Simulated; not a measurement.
# Si2Ba2F12, PBE: a self-consistent calculation at fixed positions

Program: an electronic-structure code (development build), plane waves with its own PAW datasets. The cell is strained, with displaced atoms. It was generated, and needn't be a real material.

## Input

Lengths are in Å, energies in eV and positions fractional. Keys for the starting density, mixing and convergence are left out.

```yaml
crystal:
  lattice:
    - [5.01735, -0.148937, 0.011783]
    - [-1.503596, 3.989977, 4.363708]
    - [0.182758, -5.6089, 4.490289]
  atoms:
    - { symbol: Si, position: [0.996995, 0.995899, 0.007897] }
    - { symbol: Si, position: [0.019695, 0.512795, 0.507903] }
    - { symbol: Ba, position: [0.510223, 0.499753, 0.988731] }
    - { symbol: Ba, position: [0.496728, 0.982042, 0.491942] }
    - { symbol: F, position: [0.74459, 0.912966, 0.156581] }
    - { symbol: F, position: [0.765734, 0.416606, 0.670885] }
    - { symbol: F, position: [0.074717, 0.750408, 0.0081] }
    - { symbol: F, position: [0.098027, 0.249225, 0.494897] }
    - { symbol: F, position: [0.760958, 0.422295, 0.329136] }
    - { symbol: F, position: [0.759448, 0.918492, 0.829305] }
    - { symbol: F, position: [0.24281, 0.565517, 0.329623] }
    - { symbol: F, position: [0.246697, 0.086412, 0.830042] }
    - { symbol: F, position: [0.261793, 0.090475, 0.167467] }
    - { symbol: F, position: [0.250228, 0.577755, 0.684952] }
    - { symbol: F, position: [0.921765, 0.232056, 0.991768] }
    - { symbol: F, position: [0.916044, 0.756525, 0.495272] }
kpoints:
  mp_grid: { grid: [4, 3, 3], shift: [0.5, 0.5, 0.0] }
magnetization:
  spin_polarized: false
scf:
  occupations: { method: fermi_dirac }
  lower_state_search: "off"
hamiltonian:
  pseudopotentials: { kind: paw }
  xc: pbe
basis:
  ecutwfc: 420
```

## Result

- Free energy: -22892.2076 eV per cell, -1430.7630 eV per atom (its zero depends on the PAW datasets)
- Energy extrapolated to zero smearing: -22892.2076 eV per cell
- Valence electrons: 112
- k-points at the start of the run: 18
- Spin: not polarised

Electrons near each atom are the smooth valence density's integral over a sphere (radii in Å: Si 1.40, Ba 1.40, F 0.96). The spheres may overlap, only waves up to 11 Å⁻¹ are summed, and the values aren't ionic charges.

| Atom | Electrons |
|---|---|
| Si 1 | 8.41 |
| Si 2 | 7.31 |
| Ba 3 | 7.31 |
| Ba 4 | 7.29 |
| F 5 | 6.86 |
| F 6 | 6.80 |
| F 7 | 6.83 |
| F 8 | 6.78 |
| F 9 | 6.75 |
| F 10 | 6.79 |
| F 11 | 6.82 |
| F 12 | 6.79 |
| F 13 | 6.78 |
| F 14 | 6.78 |
| F 15 | 6.86 |
| F 16 | 6.79 |

Long-wave Fourier components of the smooth valence density, as the integral over the cell of the density times exp(-iG·r), in electrons:

| h k l | d, Å | Re | Im |
|---|---|---|---|
| 0 0 1 | 7.166 | 1.21 | 0.39 |
| 0 1 0 | 5.874 | 0.25 | 0.02 |
| 1 0 0 | 4.839 | 15.3 | -0.30 |
| 0 1 -1 | 4.680 | 13.7 | 0.15 |
| 0 1 1 | 4.418 | 14.1 | -0.33 |
| 1 -1 0 | 4.332 | 2.10 | 0.89 |
| 1 0 1 | 4.073 | -0.42 | 1.63 |
| 1 0 -1 | 3.950 | 0.12 | 0.63 |
| 1 -1 1 | 3.833 | 11.6 | 0.37 |
| 1 -1 -1 | 3.593 | 12.8 | -0.58 |
| 0 0 2 | 3.583 | 9.75 | 1.74 |
| 1 1 0 | 3.332 | -2.59 | 0.47 |
| 0 1 -2 | 3.142 | 1.68 | 2.16 |
| 1 1 -1 | 3.034 | 9.70 | -1.07 |

This state isn't known to be the ground state.
